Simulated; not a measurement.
# Tl4Ca2O8B, r2SCAN: a self-consistent calculation at fixed positions

Program: an electronic-structure code (development build), plane waves with its own PAW datasets. The cell is a crystal's, with a point defect. It was generated, and needn't be a real material.

## Input

Lengths are in Å, energies in eV and positions fractional. Keys for the starting density, mixing and convergence are left out.

```yaml
crystal:
  lattice:
    - [3.38875, -0.013486, 0.02125]
    - [1.716725, -5.639494, 0.031022]
    - [-0.06696, 0.038786, -10.683552]
  atoms:
    - { symbol: Tl, position: [0.361872, 0.262888, 0.927589] }
    - { symbol: Tl, position: [0.624998, 0.735353, 0.427096] }
    - { symbol: Tl, position: [0.639659, 0.736382, 0.073712] }
    - { symbol: Tl, position: [0.365303, 0.26699, 0.57493] }
    - { symbol: Ca, position: [0.098336, 0.788563, 0.750203] }
    - { symbol: Ca, position: [0.89083, 0.21532, 0.249922] }
    - { symbol: O, position: [0.283548, 0.427339, 0.375062] }
    - { symbol: O, position: [0.722499, 0.571178, 0.872552] }
    - { symbol: O, position: [0.705599, 0.577922, 0.625541] }
    - { symbol: O, position: [0.291024, 0.428766, 0.126834] }
    - { symbol: O, position: [0.004269, 0.000185, 0.001221] }
    - { symbol: O, position: [0.006165, 0.001568, 0.502187] }
    - { symbol: O, position: [0.471033, 0.072324, 0.749957] }
    - { symbol: O, position: [0.541757, 0.922636, 0.248118] }
    - { symbol: B, position: [0.799338, 0.292233, 0.722663] }
kpoints:
  mp_grid: { grid: [6, 3, 2], shift: [0.0, 0.0, 0.5] }
magnetization:
  spin_polarized: false
scf:
  occupations: { method: fermi_dirac }
  lower_state_search: "off"
hamiltonian:
  pseudopotentials: { kind: paw }
  xc: r2scan
basis:
  ecutwfc: 500
```

## Result

- Free energy: -54176.3075 eV per cell, -3611.7538 eV per atom (its zero depends on the PAW datasets)
- Energy extrapolated to zero smearing: -54176.2544 eV per cell
- Valence electrons: 123
- k-points at the start of the run: 18
- Spin: not polarised

Electrons near each atom are the smooth valence density's integral over a sphere (radii in Å: Tl 1.40, Ca 1.40, O 0.95, B 1.15). The spheres may overlap, only waves up to 11 Å⁻¹ are summed, and the values aren't ionic charges.

| Atom | Electrons |
|---|---|
| Tl 1 | 11.24 |
| Tl 2 | 11.19 |
| Tl 3 | 11.21 |
| Tl 4 | 11.44 |
| Ca 5 | 8.55 |
| Ca 6 | 8.49 |
| O 7 | 5.56 |
| O 8 | 5.57 |
| O 9 | 5.63 |
| O 10 | 5.55 |
| O 11 | 5.58 |
| O 12 | 5.58 |
| O 13 | 5.71 |
| O 14 | 5.66 |
| B 15 | 2.47 |

Long-wave Fourier components of the smooth valence density, as its integral over the cell times exp(-iG·r), in electrons:

| h k l | d, Å | Re | Im |
|---|---|---|---|
| 0 0 1 | 10.683 | -0.44 | 2.76 |
| 0 1 0 | 5.633 | 0.41 | -1.98 |
| 0 0 2 | 5.341 | 6.51 | -1.38 |
| 0 1 -1 | 4.997 | -2.24 | 0.49 |
| 0 1 1 | 4.968 | 3.08 | -0.03 |
| 0 1 -2 | 3.890 | -2.78 | 1.52 |
| 0 1 2 | 3.862 | -3.63 | 1.29 |
| 0 0 3 | 3.561 | 0.64 | -1.23 |
| 1 1 0 | 3.252 | -13.9 | -0.80 |
| 1 0 0 | 3.238 | -13.8 | 1.39 |
| 1 1 -1 | 3.123 | 4.41 | -0.16 |
| 1 0 -1 | 3.107 | -3.91 | -0.56 |
| 1 1 1 | 3.099 | -6.29 | 1.25 |
| 1 0 1 | 3.090 | 5.09 | 0.97 |

This state isn't known to be the ground state.
